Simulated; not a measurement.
# Ag6Se4Rb2, PBE: a self-consistent calculation at fixed positions

Program: an electronic-structure code (development build), plane waves with its own PAW datasets. The cell is a known structure type with other elements put in, at an estimated volume. It was generated, and needn't be a real material.

## Input

Lengths are in Å, energies in eV and positions fractional. Keys for the starting density, mixing and convergence are left out.

```yaml
crystal:
  lattice:
    - [0.0, 4.521463, 0.0]
    - [8.591465, -2.260731, 0.0]
    - [3.512717, 0.0, -8.259401]
  atoms:
    - { symbol: Ag, position: [0.6925, 0.385, 0.542] }
    - { symbol: Ag, position: [0.3075, 0.615, 0.458] }
    - { symbol: Se, position: [0.5204, 0.0408, 0.7735] }
    - { symbol: Se, position: [0.4796, 0.9592, 0.2265] }
    - { symbol: Se, position: [0.2018, 0.4036, 0.2991] }
    - { symbol: Se, position: [0.7982, 0.5964, 0.7009] }
    - { symbol: Ag, position: [0.0622, 0.1244, 0.5922] }
    - { symbol: Ag, position: [0.9378, 0.8756, 0.4078] }
    - { symbol: Rb, position: [0.1347, 0.2694, 0.9535] }
    - { symbol: Rb, position: [0.8653, 0.7306, 0.0465] }
    - { symbol: Ag, position: [0.5878, 0.1756, 0.3745] }
    - { symbol: Ag, position: [0.4122, 0.8244, 0.6255] }
kpoints:
  mp_grid: { grid: [4, 3, 2], shift: [0.0, 0.0, 0.5] }
magnetization:
  spin_polarized: false
scf:
  occupations: { method: cold, width: 0.0985 }
  lower_state_search: "off"
hamiltonian:
  pseudopotentials: { kind: paw }
  xc: pbe
basis:
  ecutwfc: 420
```

## Result

- Free energy: -73959.2722 eV per cell, -6163.2727 eV per atom (its zero depends on the PAW datasets)
- Energy extrapolated to zero smearing: -73959.2722 eV per cell
- Valence electrons: 196
- k-points at the start of the run: 12
- Spin: not polarised

Electrons near each atom are the smooth valence density's integral over a sphere (radii in Å: Ag 1.40, Se 1.40, Rb 1.40). The spheres may overlap, only waves up to 11 Å⁻¹ are summed, and the values aren't ionic charges.

| Atom | Electrons |
|---|---|
| Ag 1 | 17.99 |
| Ag 2 | 17.99 |
| Se 3 | 14.95 |
| Se 4 | 14.95 |
| Se 5 | 14.91 |
| Se 6 | 14.91 |
| Ag 7 | 18.00 |
| Ag 8 | 18.00 |
| Rb 9 | 7.46 |
| Rb 10 | 7.46 |
| Ag 11 | 18.00 |
| Ag 12 | 18.00 |

Long-wave Fourier components of the smooth valence density, as its integral over the cell times exp(-iG·r), in electrons:

| h k l | d, Å | Re | Im |
|---|---|---|---|
| 0 0 1 | 8.259 | -79.4 | 0.00 |
| 0 1 0 | 7.906 | 17.1 | 0.00 |
| 0 1 1 | 7.319 | -3.64 | 0.00 |
| 0 1 -1 | 4.843 | 10.0 | 0.00 |
| 0 1 2 | 4.443 | -4.73 | 0.00 |
| 1 0 0 | 4.347 | -19.1 | 0.00 |
| 1 -1 0 | 4.347 | -19.1 | 0.00 |
| 0 2 1 | 4.277 | 25.1 | 0.00 |
| 0 0 2 | 4.130 | 1.68 | 0.00 |
| 1 0 1 | 4.030 | -7.89 | 0.00 |
| 1 -1 -1 | 4.030 | -7.89 | 0.00 |
| 0 2 0 | 3.953 | 6.66 | 0.00 |
| 1 0 -1 | 3.687 | 19.1 | 0.00 |
| 1 -1 1 | 3.687 | 19.1 | 0.00 |

This state isn't known to be the ground state.
